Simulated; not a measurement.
# Pb4F8, r2SCAN: a self-consistent calculation at fixed positions

Program: an electronic-structure code (development build), plane waves with its own PAW datasets. The cell is a crystal's, with a point defect. It was generated, and needn't be a real material.

## Input

Lengths are in Å, energies in eV and positions fractional. Keys for the starting density, mixing and convergence are left out.

```yaml
crystal:
  lattice:
    - [7.807135, 0.029124, -0.048697]
    - [0.024513, 6.493499, -0.001257]
    - [-0.024815, -0.000761, 3.956089]
  atoms:
    - { symbol: Pb, position: [0.092277, 0.257686, 0.234585] }
    - { symbol: Pb, position: [0.884007, 0.770845, 0.718522] }
    - { symbol: F, position: [0.607433, 0.285264, 0.76646] }
    - { symbol: Pb, position: [0.380368, 0.732891, 0.243794] }
    - { symbol: F, position: [0.092031, 0.87033, 0.23648] }
    - { symbol: Pb, position: [0.905351, 0.143658, 0.738511] }
    - { symbol: F, position: [0.568126, 0.649033, 0.769712] }
    - { symbol: F, position: [0.406876, 0.366592, 0.239435] }
    - { symbol: F, position: [0.812054, 0.441335, 0.266557] }
    - { symbol: F, position: [0.193488, 0.553001, 0.769431] }
    - { symbol: F, position: [0.316397, 0.049655, 0.739282] }
    - { symbol: F, position: [0.694245, 0.944092, 0.237645] }
kpoints:
  mp_grid: { grid: [3, 3, 5], shift: [0.0, 0.5, 0.5] }
magnetization:
  spin_polarized: false
scf:
  occupations: { method: fermi_dirac }
  lower_state_search: "off"
hamiltonian:
  pseudopotentials: { kind: paw }
  xc: r2scan
basis:
  ecutwfc: 500
```

## Result

- Free energy: -54154.7870 eV per cell, -4512.8989 eV per atom (its zero depends on the PAW datasets)
- Energy extrapolated to zero smearing: -54154.7248 eV per cell
- Valence electrons: 112
- k-points at the start of the run: 23
- Spin: not polarised

Electrons near each atom are the smooth valence density's integral over a sphere (radii in Å: Pb 1.40, F 0.96). The spheres may overlap, only waves up to 11 Å⁻¹ are summed, and the values aren't ionic charges.

| Atom | Electrons |
|---|---|
| Pb 1 | 11.97 |
| Pb 2 | 11.86 |
| F 3 | 6.49 |
| Pb 4 | 11.69 |
| F 5 | 6.71 |
| Pb 6 | 12.22 |
| F 7 | 6.64 |
| F 8 | 6.58 |
| F 9 | 6.62 |
| F 10 | 6.64 |
| F 11 | 6.60 |
| F 12 | 6.62 |

Long-wave Fourier components of the smooth valence density, as its integral over the cell times exp(-iG·r), in electrons:

| h k l | d, Å | Re | Im |
|---|---|---|---|
| 1 0 0 | 7.806 | 8.71 | -0.42 |
| 0 1 0 | 6.493 | 1.78 | 0.95 |
| 1 1 0 | 5.011 | 10.9 | -4.20 |
| 1 -1 0 | 4.974 | 8.80 | 10.7 |
| 0 0 1 | 3.956 | 1.24 | -0.06 |
| 2 0 0 | 3.903 | 1.33 | 8.76 |
| 1 0 -1 | 3.547 | 9.13 | -4.39 |
| 1 0 1 | 3.511 | -13.6 | -0.40 |
| 0 1 -1 | 3.379 | -0.31 | -3.56 |
| 0 1 1 | 3.378 | -2.08 | 1.93 |
| 2 1 0 | 3.357 | -6.98 | -0.50 |
| 2 -1 0 | 3.334 | 6.14 | 5.11 |
| 0 2 0 | 3.247 | -15.3 | 2.42 |
| 1 1 -1 | 3.117 | 10.2 | -0.62 |

This state isn't known to be the ground state.
